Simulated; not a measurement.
# Re4Yb, RPBE: a self-consistent calculation at fixed positions

Program: an electronic-structure code (development build), plane waves with its own PAW datasets. The cell is a known structure type with other elements put in, then strained and with its atoms displaced. It was generated, and needn't be a real material.

## Input

Lengths are in Å, energies in eV and positions fractional. Keys for the starting density, mixing and convergence are left out.

```yaml
crystal:
  lattice:
    - [-0.019985, 4.250068, -0.014858]
    - [4.254355, -0.019985, -0.01567]
    - [2.136162, 2.133034, -5.165993]
  atoms:
    - { symbol: Re, position: [0.419589, 0.409359, 0.212636] }
    - { symbol: Re, position: [0.61339, 0.634441, 0.767124] }
    - { symbol: Yb, position: [0.009653, 0.009554, 0.990796] }
    - { symbol: Re, position: [0.774632, 0.238108, 0.494089] }
    - { symbol: Re, position: [0.23711, 0.765795, 0.485285] }
kpoints:
  mp_grid: { grid: [5, 5, 4], shift: [0.5, 0.5, 0.0] }
magnetization:
  spin_polarized: false
scf:
  occupations: { method: fermi_dirac }
  lower_state_search: "off"
hamiltonian:
  pseudopotentials: { kind: paw }
  xc: rpbe
basis:
  ecutwfc: 420
```

## Result

- Free energy: -57329.8186 eV per cell, -11465.9637 eV per atom (its zero depends on the PAW datasets)
- Energy extrapolated to zero smearing: -57329.7105 eV per cell
- Valence electrons: 84
- k-points at the start of the run: 51
- Spin: not polarised

Electrons near each atom are the smooth valence density's integral over a sphere (radii in Å: Re 1.40, Yb 1.40). The spheres may overlap, only waves up to 11 Å⁻¹ are summed, and the values aren't ionic charges.

| Atom | Electrons |
|---|---|
| Re 1 | 14.17 |
| Re 2 | 14.21 |
| Yb 3 | 22.05 |
| Re 4 | 13.86 |
| Re 5 | 13.84 |

Long-wave Fourier components of the smooth valence density, as its integral over the cell times exp(-iG·r), in electrons:

| h k l | d, Å | Re | Im |
|---|---|---|---|
| 0 0 1 | 5.151 | 0.69 | -0.11 |
| 0 1 1 | 3.942 | 1.52 | 1.11 |
| 1 0 1 | 3.938 | 1.07 | 0.46 |
| 0 1 0 | 3.922 | 4.87 | 1.05 |
| 1 0 0 | 3.919 | 4.19 | 0.55 |
| 1 -1 0 | 3.021 | 16.7 | 0.97 |
| 1 1 1 | 2.993 | 16.0 | -4.23 |
| 0 1 2 | 2.682 | 22.9 | 0.83 |
| 1 0 2 | 2.680 | 26.1 | 1.27 |
| 0 1 -1 | 2.662 | 20.7 | -3.12 |
| 1 0 -1 | 2.662 | 19.8 | -2.68 |
| 1 -1 -1 | 2.606 | 32.2 | -2.20 |
| 1 -1 1 | 2.606 | 29.4 | 1.49 |
| 1 1 2 | 2.599 | 29.9 | 0.89 |

This state isn't known to be the ground state.
